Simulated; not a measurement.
# Pd3Cl2, r2SCAN: a self-consistent calculation at fixed positions

Program: an electronic-structure code (development build), plane waves with its own PAW datasets. The cell is a crystal's, with a point defect. It was generated, and needn't be a real material.

## Input

Lengths are in Å, energies in eV and positions fractional. Keys for the starting density, mixing and convergence are left out.

```yaml
crystal:
  lattice:
    - [-4.735649, 0.025261, 0.040154]
    - [-0.041234, -0.044505, 4.893266]
    - [-0.043489, 4.26602, 2.407393]
  atoms:
    - { symbol: Pd, position: [0.496153, 0.80309, 0.332215] }
    - { symbol: Pd, position: [0.483331, 0.159567, 0.658869] }
    - { symbol: Pd, position: [0.988286, 0.718212, 0.671803] }
    - { symbol: Cl, position: [0.990511, 0.04601, 0.982217] }
    - { symbol: Cl, position: [0.522905, 0.519246, 0.010777] }
kpoints:
  mp_grid: { grid: [4, 4, 4], shift: [0.0, 0.0, 0.0] }
magnetization:
  spin_polarized: false
scf:
  occupations: { method: tetrahedron }
  lower_state_search: "off"
hamiltonian:
  pseudopotentials: { kind: paw }
  xc: r2scan
basis:
  ecutwfc: 500
```

## Result

- Free energy: -23123.2899 eV per cell, -4624.6580 eV per atom (its zero depends on the PAW datasets)
- Valence electrons: 68
- k-points at the start of the run: 36
- Spin: not polarised

Electrons near each atom are the smooth valence density's integral over a sphere (radii in Å: Pd 1.40, Cl 1.28). The spheres may overlap, only waves up to 11 Å⁻¹ are summed, and the values aren't ionic charges.

| Atom | Electrons |
|---|---|
| Pd 1 | 17.09 |
| Pd 2 | 17.03 |
| Pd 3 | 16.99 |
| Cl 4 | 6.16 |
| Cl 5 | 6.18 |

Long-wave Fourier components of the smooth valence density, as its integral over the cell times exp(-iG·r), in electrons:

| h k l | d, Å | Re | Im |
|---|---|---|---|
| 1 0 0 | 4.735 | -14.8 | 0.24 |
| 0 0 1 | 4.287 | -11.8 | 12.4 |
| 0 1 0 | 4.283 | 9.40 | 14.7 |
| 0 1 1 | 4.216 | 4.35 | -6.80 |
| 1 0 1 | 3.196 | 6.97 | 13.0 |
| 1 1 0 | 3.192 | -7.35 | 7.85 |
| 1 1 1 | 3.181 | -13.7 | -12.7 |
| 1 -1 0 | 3.162 | -3.99 | -10.3 |
| 1 0 -1 | 3.161 | 6.83 | -10.5 |
| 1 -1 -1 | 3.118 | -16.5 | 9.09 |
| 0 1 -1 | 2.488 | -10.3 | -5.50 |
| 0 1 2 | 2.449 | -10.0 | -6.50 |
| 0 2 1 | 2.446 | 30.5 | -2.88 |
| 2 0 0 | 2.368 | 32.0 | 3.43 |

This state isn't known to be the ground state.
